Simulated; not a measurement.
# Re8U4, r2SCAN: a self-consistent calculation at fixed positions

Program: an electronic-structure code (development build), plane waves with its own PAW datasets. The cell matches entry 2310214 of the Crystallography Open Database, at 1.018 times its volume per atom.

## Input

Lengths are in Å, energies in eV and positions fractional. Keys for the starting density, mixing and convergence are left out.

```yaml
crystal:
  lattice:
    - [2.816793, 4.617529, 0.0]
    - [2.816793, -4.617529, 0.0]
    - [0.0, 0.0, -8.510739]
  atoms:
    - { symbol: Re, position: [0.0, 0.0, 0.0] }
    - { symbol: Re, position: [0.0, 0.0, 0.5] }
    - { symbol: U, position: [0.333, 0.667, 0.937] }
    - { symbol: U, position: [0.667, 0.333, 0.437] }
    - { symbol: U, position: [0.667, 0.333, 0.063] }
    - { symbol: U, position: [0.333, 0.667, 0.563] }
    - { symbol: Re, position: [0.333, 0.167, 0.75] }
    - { symbol: Re, position: [0.667, 0.833, 0.25] }
    - { symbol: Re, position: [0.167, 0.333, 0.25] }
    - { symbol: Re, position: [0.833, 0.667, 0.75] }
    - { symbol: Re, position: [0.833, 0.167, 0.75] }
    - { symbol: Re, position: [0.167, 0.833, 0.25] }
kpoints:
  mp_grid: { grid: [4, 4, 2], shift: [0.5, 0.5, 0.0] }
magnetization:
  spin_polarized: false
scf:
  occupations: { method: cold, width: 0.1171 }
  lower_state_search: standard
hamiltonian:
  pseudopotentials: { kind: paw }
  xc: r2scan
basis:
  ecutwfc: 500
```

## Result

- Free energy: -143441.8256 eV per cell, -11953.4855 eV per atom (its zero depends on the PAW datasets)
- Energy extrapolated to zero smearing: -143441.8252 eV per cell
- Valence electrons: 176
- k-points at the start of the run: 12
- Spin: not polarised

Electrons near each atom are the smooth valence density's integral over a sphere (radii in Å: Re 1.40, U 1.40). The spheres may overlap, only waves up to 11 Å⁻¹ are summed, and the values aren't ionic charges.

| Atom | Electrons |
|---|---|
| Re 1 | 13.93 |
| Re 2 | 13.93 |
| U 3 | 10.95 |
| U 4 | 10.95 |
| U 5 | 10.95 |
| U 6 | 10.95 |
| Re 7 | 13.86 |
| Re 8 | 13.86 |
| Re 9 | 13.86 |
| Re 10 | 13.86 |
| Re 11 | 13.90 |
| Re 12 | 13.90 |

Long-wave Fourier components of the smooth valence density, as the integral over the cell of the density times exp(-iG·r), in electrons:

| h k l | d, Å | Re | Im |
|---|---|---|---|
| 0 1 0 | 4.809 | 16.2 | 0.00 |
| 1 0 0 | 4.809 | 16.2 | 0.00 |
| 1 -1 0 | 4.617 | 16.1 | 0.00 |
| 0 0 2 | 4.255 | -20.1 | 0.00 |
| 0 1 1 | 4.187 | 7.64 | 0.00 |
| 0 1 -1 | 4.187 | -7.64 | 0.00 |
| 1 0 1 | 4.187 | -7.64 | 0.00 |
| 1 0 -1 | 4.187 | 7.64 | 0.00 |
| 1 -1 1 | 4.059 | 7.61 | 0.00 |
| 1 -1 -1 | 4.059 | -7.61 | 0.00 |
| 0 1 2 | 3.187 | 0.57 | 0.00 |
| 0 1 -2 | 3.187 | 0.57 | 0.00 |
| 1 0 2 | 3.187 | 0.57 | 0.00 |
| 1 0 -2 | 3.187 | 0.57 | 0.00 |

This state isn't known to be the ground state.
